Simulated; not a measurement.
# Tm2Cs2Se6Ag2, a composed functional: a self-consistent calculation at fixed positions

Program: an electronic-structure code (development build), plane waves with its own PAW datasets. The cell is a known structure type with other elements put in, at an estimated volume. It was generated, and needn't be a real material.

## Input

Lengths are in Å, energies in eV and positions fractional. Keys for the starting density, mixing and convergence are left out.

```yaml
crystal:
  lattice:
    - [4.191556, 0.0, 0.0]
    - [2.095778, -8.081307, 0.0]
    - [0.0, 0.0, -11.048794]
  atoms:
    - { symbol: Tm, position: [0.0, 0.0, 0.0] }
    - { symbol: Tm, position: [0.0, 0.0, 0.5] }
    - { symbol: Cs, position: [0.7413, 0.5174, 0.75] }
    - { symbol: Cs, position: [0.2587, 0.4826, 0.25] }
    - { symbol: Se, position: [0.38229, 0.23542, 0.94409] }
    - { symbol: Se, position: [0.61771, 0.76458, 0.44409] }
    - { symbol: Se, position: [0.61771, 0.76458, 0.05591] }
    - { symbol: Se, position: [0.38229, 0.23542, 0.55591] }
    - { symbol: Se, position: [0.05456, 0.89088, 0.75] }
    - { symbol: Se, position: [0.94544, 0.10912, 0.25] }
    - { symbol: Ag, position: [0.45985, 0.0803, 0.75] }
    - { symbol: Ag, position: [0.54015, 0.9197, 0.25] }
kpoints:
  mp_grid: { grid: [5, 3, 2], shift: [0.5, 0.0, 0.0] }
magnetization:
  spin_polarized: false
scf:
  occupations: { method: fermi_dirac }
  lower_state_search: "off"
hamiltonian:
  pseudopotentials: { kind: paw }
  xc: { exchange: slater, correlation: none }
total_charge: -1
basis:
  ecutwfc: 420
```

## Result

- Free energy: -82176.6436 eV per cell, -6848.0536 eV per atom (its zero depends on the PAW datasets)
- Energy extrapolated to zero smearing: -82176.1811 eV per cell
- Valence electrons: 199
- k-points at the start of the run: 16
- Spin: not polarised

Electrons near each atom are the smooth valence density's integral over a sphere (radii in Å: Tm 1.40, Cs 1.40, Se 1.40, Ag 1.40). The spheres may overlap, only waves up to 11 Å⁻¹ are summed, and the values aren't ionic charges.

| Atom | Electrons |
|---|---|
| Tm 1 | 20.80 |
| Tm 2 | 20.80 |
| Cs 3 | 6.65 |
| Cs 4 | 6.65 |
| Se 5 | 15.02 |
| Se 6 | 15.02 |
| Se 7 | 15.02 |
| Se 8 | 15.02 |
| Se 9 | 15.03 |
| Se 10 | 15.03 |
| Ag 11 | 18.24 |
| Ag 12 | 18.24 |

Long-wave Fourier components of the smooth valence density, as its integral over the cell times exp(-iG·r), in electrons:

| h k l | d, Å | Re | Im |
|---|---|---|---|
| 0 1 0 | 8.081 | 88.1 | 0.00 |
| 0 1 1 | 6.523 | 16.7 | 0.00 |
| 0 1 -1 | 6.523 | -16.7 | 0.00 |
| 0 0 2 | 5.524 | 9.41 | 0.00 |
| 0 1 2 | 4.561 | 3.93 | 0.00 |
| 0 1 -2 | 4.561 | 3.93 | 0.00 |
| 1 0 0 | 4.057 | -6.99 | 0.00 |
| 1 1 0 | 4.057 | -6.98 | 0.00 |
| 0 2 0 | 4.041 | 15.8 | 0.00 |
| 1 0 1 | 3.809 | 18.4 | 0.00 |
| 1 0 -1 | 3.809 | -18.4 | 0.00 |
| 1 1 1 | 3.809 | -18.4 | 0.00 |
| 1 1 -1 | 3.809 | 18.4 | 0.00 |
| 0 2 1 | 3.795 | 5.10 | 0.00 |

This state isn't known to be the ground state.
